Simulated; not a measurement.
# PrSi2Au2, PBE: a self-consistent calculation at fixed positions

Program: an electronic-structure code (development build), plane waves with its own PAW datasets. The cell matches entry 1510459 of the Crystallography Open Database, at 0.977 times its volume per atom.

## Input

Lengths are in Å, energies in eV and positions fractional. Keys for the starting density, mixing and convergence are left out.

```yaml
crystal:
  lattice:
    - [0.0, 4.270314, 0.0]
    - [4.270314, 0.0, 0.0]
    - [2.135157, 2.135157, -5.056298]
  atoms:
    - { symbol: Pr, position: [0.0, 0.0, 0.0] }
    - { symbol: Si, position: [0.39, 0.39, 0.22] }
    - { symbol: Si, position: [0.61, 0.61, 0.78] }
    - { symbol: Au, position: [0.75, 0.25, 0.5] }
    - { symbol: Au, position: [0.25, 0.75, 0.5] }
kpoints:
  mp_grid: { grid: [5, 5, 4], shift: [0.5, 0.5, 0.5] }
magnetization:
  spin_polarized: false
scf:
  occupations: { method: fermi_dirac }
  lower_state_search: "off"
hamiltonian:
  pseudopotentials: { kind: paw }
  xc: pbe
basis:
  ecutwfc: 420
```

## Result

- Free energy: -34507.3385 eV per cell, -6901.4677 eV per atom (its zero depends on the PAW datasets)
- Energy extrapolated to zero smearing: -34507.1177 eV per cell
- Valence electrons: 59
- k-points at the start of the run: 30
- Spin: not polarised

Electrons near each atom are the smooth valence density's integral over a sphere (radii in Å: Pr 1.40, Si 1.40, Au 1.40). The spheres may overlap, only waves up to 11 Å⁻¹ are summed, and the values aren't ionic charges.

| Atom | Electrons |
|---|---|
| Pr 1 | 10.42 |
| Si 2 | 3.68 |
| Si 3 | 3.68 |
| Au 4 | 18.05 |
| Au 5 | 18.05 |

Long-wave Fourier components of the smooth valence density, as its integral over the cell times exp(-iG·r), in electrons:

| h k l | d, Å | Re | Im |
|---|---|---|---|
| 0 0 1 | 5.056 | -21.3 | 0.00 |
| 0 1 0 | 3.934 | 4.69 | 0.00 |
| 0 1 1 | 3.934 | 4.69 | 0.00 |
| 1 0 0 | 3.934 | 4.69 | 0.00 |
| 1 0 1 | 3.934 | 4.69 | 0.00 |
| 1 1 1 | 3.020 | -15.8 | 0.00 |
| 1 -1 0 | 3.020 | -15.8 | 0.00 |
| 0 1 2 | 2.646 | 5.15 | 0.00 |
| 0 1 -1 | 2.646 | 5.15 | 0.00 |
| 1 0 2 | 2.646 | 5.15 | 0.00 |
| 1 0 -1 | 2.646 | 5.15 | 0.00 |
| 1 1 0 | 2.592 | 24.9 | 0.00 |
| 1 1 2 | 2.592 | 24.9 | 0.00 |
| 1 -1 1 | 2.592 | 24.9 | 0.00 |

This state isn't known to be the ground state.
